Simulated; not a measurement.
# Se, PBE: a self-consistent calculation at fixed positions

Program: an electronic-structure code (development build), plane waves with its own PAW datasets. The system is an isolated atom, molecule or cluster in a periodic box.

## Input

Lengths are in Å, energies in eV and positions fractional. Keys for the starting density, mixing and convergence are left out.

```yaml
crystal:
  lattice:
    - [8.588389, 0.0, 0.0]
    - [0.0, 8.396621, 0.0]
    - [0.0, 0.0, 7.212187]
  atoms:
    - { symbol: Se, position: [0.2254, 0.017587, 0.983213] }
kpoints:
  mp_grid: { grid: [1, 1, 1], shift: [0.0, 0.0, 0.0] }
magnetization:
  spin_polarized: false
scf:
  occupations: { method: fermi_dirac }
  lower_state_search: "off"
hamiltonian:
  pseudopotentials: { kind: paw }
  xc: pbe
basis:
  ecutwfc: 420
```

## Result

- Free energy: -5465.9529 eV per cell, -5465.9529 eV per atom (its zero depends on the PAW datasets)
- Energy extrapolated to zero smearing: -5465.7620 eV per cell
- Valence electrons: 16
- k-points at the start of the run: 1
- Spin: not polarised

Electrons near each atom are the smooth valence density's integral over a sphere (radii in Å: Se 1.40). The spheres may overlap, only waves up to 11 Å⁻¹ are summed, and the values aren't ionic charges.

| Atom | Electrons |
|---|---|
| Se 1 | 14.46 |

Long-wave Fourier components of the smooth valence density, as its integral over the cell times exp(-iG·r), in electrons:

| h k l | d, Å | Re | Im |
|---|---|---|---|
| 1 0 0 | 8.588 | 2.32 | -14.9 |
| 0 1 0 | 8.397 | 15.0 | -1.66 |
| 0 0 1 | 7.212 | 14.6 | 1.55 |
| 1 1 0 | 6.004 | 0.63 | -14.2 |
| 1 -1 0 | 6.004 | 3.73 | -13.7 |
| 1 0 1 | 5.523 | 3.59 | -13.5 |
| 1 0 -1 | 5.523 | 0.69 | -13.9 |
| 0 1 1 | 5.471 | 13.9 | -0.07 |
| 0 1 -1 | 5.471 | 13.6 | -2.98 |
| 1 1 1 | 4.614 | 1.97 | -13.1 |
| 1 1 -1 | 4.614 | -0.81 | -13.2 |
| 1 -1 1 | 4.614 | 4.79 | -12.3 |
| 1 -1 -1 | 4.614 | 2.10 | -13.1 |
| 2 0 0 | 4.294 | -12.3 | -3.92 |

This state isn't known to be the ground state.
